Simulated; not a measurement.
# Tm2O2I2, r2SCAN: a self-consistent calculation at fixed positions

Program: an electronic-structure code (development build), plane waves with its own PAW datasets. The cell is a slab in vacuum. It was generated, and needn't be a real material.

## Input

Lengths are in Å, energies in eV and positions fractional. Keys for the starting density, mixing and convergence are left out.

```yaml
crystal:
  lattice:
    - [3.883851, 0.0, 0.0]
    - [0.335768, 9.911147, 0.0]
    - [0.0, 0.0, 15.956776]
  atoms:
    - { symbol: Tm, position: [0.496777, 0.977042, 0.205753], spin: 2.0 }
    - { symbol: Tm, position: [0.013913, 0.877879, 0.033395], spin: 2.0 }
    - { symbol: O, position: [0.043262, 0.860905, 0.17644] }
    - { symbol: O, position: [0.46099, 0.954891, 0.061272] }
    - { symbol: I, position: [0.442504, 0.632149, 0.096313] }
    - { symbol: I, position: [0.00171, 0.241401, 0.125632] }
kpoints:
  mp_grid: { grid: [5, 2, 1], shift: [0.0, 0.0, 0.0] }
magnetization:
  spin_polarized: true
scf:
  occupations: { method: fermi_dirac }
hamiltonian:
  pseudopotentials: { kind: paw }
  xc: r2scan
basis:
  ecutwfc: 500
```

## Result

- Free energy: -42045.0169 eV per cell, -7007.5028 eV per atom (its zero depends on the PAW datasets)
- Energy extrapolated to zero smearing: -42044.9478 eV per cell
- Valence electrons: 92
- k-points at the start of the run: 6
- Spin: collinear
- Total spin moment of the cell: about 3.7 μB

Electrons near each atom are the smooth valence density's integral over a sphere (radii in Å: Tm 1.40, O 0.95, I 1.40). The spheres may overlap, only waves up to 11 Å⁻¹ are summed, and the values aren't ionic charges. The spin moments are the program's own, from other spheres that don't overlap.

| Atom | Electrons | Spin moment, μB |
|---|---|---|
| Tm 1 | 20.71 | 1.65 |
| Tm 2 | 20.95 | 1.77 |
| O 3 | 5.64 | 0.04 |
| O 4 | 5.75 | 0.06 |
| I 5 | 15.07 | 0.06 |
| I 6 | 15.03 | 0.03 |

Long-wave Fourier components of the smooth valence density, as its integral over the cell times exp(-iG·r), in electrons:

| h k l | d, Å | Re | Im |
|---|---|---|---|
| 0 0 1 | 15.957 | 62.1 | -55.4 |
| 0 1 0 | 9.911 | 36.4 | 20.2 |
| 0 1 1 | 8.419 | 25.9 | -6.23 |
| 0 1 -1 | 8.419 | 13.4 | 40.9 |
| 0 0 2 | 7.978 | 7.50 | -59.6 |
| 0 1 2 | 6.215 | 2.06 | -2.34 |
| 0 1 -2 | 6.215 | -13.0 | 28.1 |
| 0 0 3 | 5.319 | -15.7 | -26.3 |
| 0 2 0 | 4.956 | 7.78 | 17.8 |
| 0 2 1 | 4.733 | 5.64 | 4.82 |
| 0 2 -1 | 4.733 | -7.36 | 21.1 |
| 0 1 3 | 4.687 | 4.16 | 20.7 |
| 0 1 -3 | 4.687 | -9.73 | 3.89 |
| 0 2 2 | 4.210 | -7.49 | 8.35 |

This state isn't known to be the ground state. An open f shell has many self-consistent states, and a run often ends in a higher one.
